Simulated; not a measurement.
# Os2O8Bi4Cl2, PBE +U: a self-consistent calculation at fixed positions

Program: an electronic-structure code (development build), plane waves with its own PAW datasets. The cell is a known structure type with other elements put in, at an estimated volume. It was generated, and needn't be a real material.

## Input

Lengths are in Å, energies in eV and positions fractional. Keys for the starting density, mixing and convergence are left out.

```yaml
crystal:
  lattice:
    - [3.78920372, 0.0, 0.0]
    - [0.0, 3.78920372, 0.0]
    - [0.0, 0.0, 17.51321792]
  atoms:
    - { symbol: Os, position: [0.0, 0.0, 0.0] }
    - { symbol: Os, position: [0.0, 0.0, 0.5] }
    - { symbol: O, position: [0.5, 0.0, 0.424] }
    - { symbol: O, position: [0.5, 0.0, 0.924] }
    - { symbol: O, position: [0.0, 0.5, 0.424] }
    - { symbol: O, position: [0.0, 0.5, 0.924] }
    - { symbol: O, position: [0.5, 0.0, 0.076] }
    - { symbol: O, position: [0.5, 0.0, 0.576] }
    - { symbol: O, position: [0.0, 0.5, 0.076] }
    - { symbol: O, position: [0.0, 0.5, 0.576] }
    - { symbol: Bi, position: [0.5, 0.5, 0.3598] }
    - { symbol: Bi, position: [0.5, 0.5, 0.8598] }
    - { symbol: Bi, position: [0.5, 0.5, 0.1402] }
    - { symbol: Bi, position: [0.5, 0.5, 0.6402] }
    - { symbol: Cl, position: [0.0, 0.0, 0.25] }
    - { symbol: Cl, position: [0.0, 0.0, 0.75] }
kpoints:
  mp_grid: { grid: [5, 5, 1], shift: [0.0, 0.0, 0.5] }
magnetization:
  spin_polarized: true
scf:
  occupations: { method: fermi_dirac, width: 0.1009 }
hamiltonian:
  pseudopotentials: { kind: paw }
  xc: pbe
  hubbard:
    projectors: all-electron-ortho-atomic
    sites:
      - { species: Os, l: d, u_eff: 1.98 }
      - { species: O, l: p, u_eff: 0.0 }
    v: [{ species: [Os, O], l: [d, p], v: 0.8, r_cut: 2.778 }]
basis:
  ecutwfc: 420
```

## Result

- Free energy: -79044.0750 eV per cell, -4940.2547 eV per atom (its zero depends on the PAW datasets)
- Energy extrapolated to zero smearing: -79044.0124 eV per cell
- Valence electrons: 154
- k-points at the start of the run: 6
- Spin: collinear
- Total spin moment of the cell: about 1.8 μB

Electrons near each atom are the smooth valence density's integral over a sphere (radii in Å: Os 1.40, O 0.95, Bi 1.40, Cl 1.28). The spheres may overlap, only waves up to 11 Å⁻¹ are summed, and the values aren't ionic charges. The spin moments are the program's own, from other spheres that don't overlap.

| Atom | Electrons | Spin moment, μB |
|---|---|---|
| Os 1 | 14.35 | 0.61 |
| Os 2 | 14.35 | 0.61 |
| O 3 | 5.64 | -0.01 |
| O 4 | 5.64 | -0.01 |
| O 5 | 5.64 | -0.01 |
| O 6 | 5.64 | -0.01 |
| O 7 | 5.64 | -0.01 |
| O 8 | 5.64 | -0.01 |
| O 9 | 5.64 | -0.01 |
| O 10 | 5.64 | -0.01 |
| Bi 11 | 12.82 | 0.01 |
| Bi 12 | 12.82 | 0.01 |
| Bi 13 | 12.82 | 0.01 |
| Bi 14 | 12.82 | 0.01 |
| Cl 15 | 6.20 | 0.01 |
| Cl 16 | 6.20 | 0.01 |

Long-wave Fourier components of the smooth valence density, as its integral over the cell times exp(-iG·r), in electrons:

| h k l | d, Å | Re | Im |
|---|---|---|---|
| 0 0 2 | 8.757 | 33.1 | 0.00 |
| 0 0 4 | 4.378 | -19.1 | 0.00 |
| 0 1 0 | 3.789 | -7.46 | 0.00 |
| 1 0 0 | 3.789 | -7.46 | 0.00 |
| 0 1 2 | 3.478 | 19.1 | 0.00 |
| 0 1 -2 | 3.478 | 19.1 | 0.00 |
| 1 0 2 | 3.478 | 19.1 | 0.00 |
| 1 0 -2 | 3.478 | 19.1 | 0.00 |
| 0 0 6 | 2.919 | -6.27 | 0.00 |
| 0 1 4 | 2.865 | 51.3 | 0.00 |
| 0 1 -4 | 2.865 | 51.3 | 0.00 |
| 1 0 4 | 2.865 | 51.3 | 0.00 |
| 1 0 -4 | 2.865 | 51.3 | 0.00 |
| 1 1 0 | 2.679 | 16.7 | 0.00 |

This state isn't known to be the ground state.
